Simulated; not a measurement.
# Br4Mn2, PBE: a self-consistent calculation at fixed positions

Program: an electronic-structure code (development build), plane waves with its own PAW datasets. The cell is a crystal's, with a point defect. It was generated, and needn't be a real material.

## Input

Lengths are in Å, energies in eV and positions fractional. Keys for the starting density, mixing and convergence are left out.

```yaml
crystal:
  lattice:
    - [5.806189, 3.309783, -0.062754]
    - [-1.935067, 3.309212, -0.001319]
    - [-0.049775, -0.031205, 6.410436]
  atoms:
    - { symbol: Br, position: [0.98633, 0.023309, 0.007188] }
    - { symbol: Mn, position: [0.523852, 0.496311, 0.970884] }
    - { symbol: Br, position: [0.155468, 0.517535, 0.269546] }
    - { symbol: Mn, position: [0.626713, 0.052563, 0.264967] }
    - { symbol: Br, position: [0.37399, 0.95474, 0.787921] }
    - { symbol: Br, position: [0.837321, 0.47216, 0.698921] }
kpoints:
  mp_grid: { grid: [3, 5, 3], shift: [0.0, 0.5, 0.0] }
magnetization:
  spin_polarized: false
scf:
  occupations: { method: fermi_dirac }
  lower_state_search: "off"
hamiltonian:
  pseudopotentials: { kind: paw }
  xc: pbe
basis:
  ecutwfc: 420
```

## Result

- Free energy: -18924.1186 eV per cell, -3154.0198 eV per atom (its zero depends on the PAW datasets)
- Energy extrapolated to zero smearing: -18923.8674 eV per cell
- Valence electrons: 58
- k-points at the start of the run: 23
- Spin: not polarised

Electrons near each atom are the smooth valence density's integral over a sphere (radii in Å: Br 1.40, Mn 1.40). The spheres may overlap, only waves up to 11 Å⁻¹ are summed, and the values aren't ionic charges.

| Atom | Electrons |
|---|---|
| Br 1 | 5.95 |
| Mn 2 | 14.15 |
| Br 3 | 5.93 |
| Mn 4 | 13.75 |
| Br 5 | 6.11 |
| Br 6 | 5.94 |

Long-wave Fourier components of the smooth valence density, as its integral over the cell times exp(-iG·r), in electrons:

| h k l | d, Å | Re | Im |
|---|---|---|---|
| 1 0 0 | 6.682 | -15.1 | 8.31 |
| 0 0 1 | 6.410 | 16.7 | -5.98 |
| 1 0 -1 | 4.669 | -12.7 | -2.82 |
| 1 0 1 | 4.583 | -4.62 | 2.62 |
| 0 1 0 | 3.833 | -0.86 | -3.74 |
| 2 0 0 | 3.341 | 10.7 | -10.5 |
| 1 -1 0 | 3.341 | -3.06 | 2.19 |
| 1 1 0 | 3.309 | 5.16 | 5.19 |
| 0 1 -1 | 3.291 | -2.65 | 8.97 |
| 0 1 1 | 3.289 | -9.67 | -9.08 |
| 0 0 2 | 3.205 | -5.82 | 5.60 |
| 2 0 -1 | 2.986 | 30.4 | -3.10 |
| 1 -1 -1 | 2.973 | 3.33 | -9.94 |
| 1 1 -1 | 2.952 | -3.39 | -7.38 |

This state isn't known to be the ground state.
